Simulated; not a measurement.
# Ho4InGe4Ir2, PBE: a self-consistent calculation at fixed positions

Program: an electronic-structure code (development build), plane waves with its own PAW datasets. The cell is a known structure type with other elements put in, then strained and with its atoms displaced. It was generated, and needn't be a real material.

## Input

Lengths are in Å, energies in eV and positions fractional. Keys for the starting density, mixing and convergence are left out.

```yaml
crystal:
  lattice:
    - [0.001218, 4.314327, 0.006237]
    - [7.874551, -2.15494, -0.006405]
    - [2.288224, -0.009174, -6.772936]
  atoms:
    - { symbol: Ho, position: [0.436475, 0.818424, 0.402663] }
    - { symbol: Ho, position: [0.572479, 0.197745, 0.575861] }
    - { symbol: Ho, position: [0.324931, 0.675759, 0.953961] }
    - { symbol: Ho, position: [0.661446, 0.327502, 0.058573] }
    - { symbol: In, position: [0.989988, 0.982424, 0.031001] }
    - { symbol: Ge, position: [0.190192, 0.398454, 0.753364] }
    - { symbol: Ge, position: [0.804856, 0.588321, 0.295568] }
    - { symbol: Ge, position: [0.072868, 0.146591, 0.310364] }
    - { symbol: Ge, position: [0.899205, 0.868367, 0.655826] }
    - { symbol: Ir, position: [0.194776, 0.424066, 0.367783] }
    - { symbol: Ir, position: [0.753754, 0.547757, 0.620237] }
kpoints:
  mp_grid: { grid: [4, 3, 3], shift: [0.0, 0.5, 0.5] }
magnetization:
  spin_polarized: false
scf:
  occupations: { method: fermi_dirac }
  lower_state_search: "off"
hamiltonian:
  pseudopotentials: { kind: paw }
  xc: pbe
basis:
  ecutwfc: 420
```

## Result

- Free energy: -91923.3975 eV per cell, -8356.6725 eV per atom (its zero depends on the PAW datasets)
- Energy extrapolated to zero smearing: -91922.0530 eV per cell
- Valence electrons: 187
- k-points at the start of the run: 19
- Spin: not polarised

Electrons near each atom are the smooth valence density's integral over a sphere (radii in Å: Ho 1.40, In 1.40, Ge 1.40, Ir 1.40). The spheres may overlap, only waves up to 11 Å⁻¹ are summed, and the values aren't ionic charges.

| Atom | Electrons |
|---|---|
| Ho 1 | 19.05 |
| Ho 2 | 19.07 |
| Ho 3 | 18.99 |
| Ho 4 | 19.02 |
| In 5 | 11.47 |
| Ge 6 | 13.20 |
| Ge 7 | 13.58 |
| Ge 8 | 13.29 |
| Ge 9 | 13.02 |
| Ir 10 | 16.19 |
| Ir 11 | 16.25 |

Long-wave Fourier components of the smooth valence density, as its integral over the cell times exp(-iG·r), in electrons:

| h k l | d, Å | Re | Im |
|---|---|---|---|
| 0 1 0 | 7.460 | -25.2 | -3.48 |
| 0 0 1 | 6.772 | -21.9 | -7.38 |
| 0 1 1 | 6.076 | -6.26 | -1.45 |
| 0 1 -1 | 4.366 | 0.74 | 3.80 |
| 1 0 0 | 4.146 | -4.22 | 3.33 |
| 1 -1 0 | 4.143 | -0.14 | 1.21 |
| 0 2 1 | 3.826 | -7.66 | 1.04 |
| 0 2 0 | 3.730 | -10.6 | 8.72 |
| 1 -1 -1 | 3.688 | -6.57 | 1.64 |
| 1 0 1 | 3.680 | 1.87 | -10.6 |
| 0 1 2 | 3.540 | -10.4 | -2.79 |
| 1 0 -1 | 3.408 | 9.39 | -4.37 |
| 1 -1 1 | 3.398 | 2.43 | 4.59 |
| 0 0 2 | 3.386 | 13.5 | 0.34 |

This state isn't known to be the ground state.
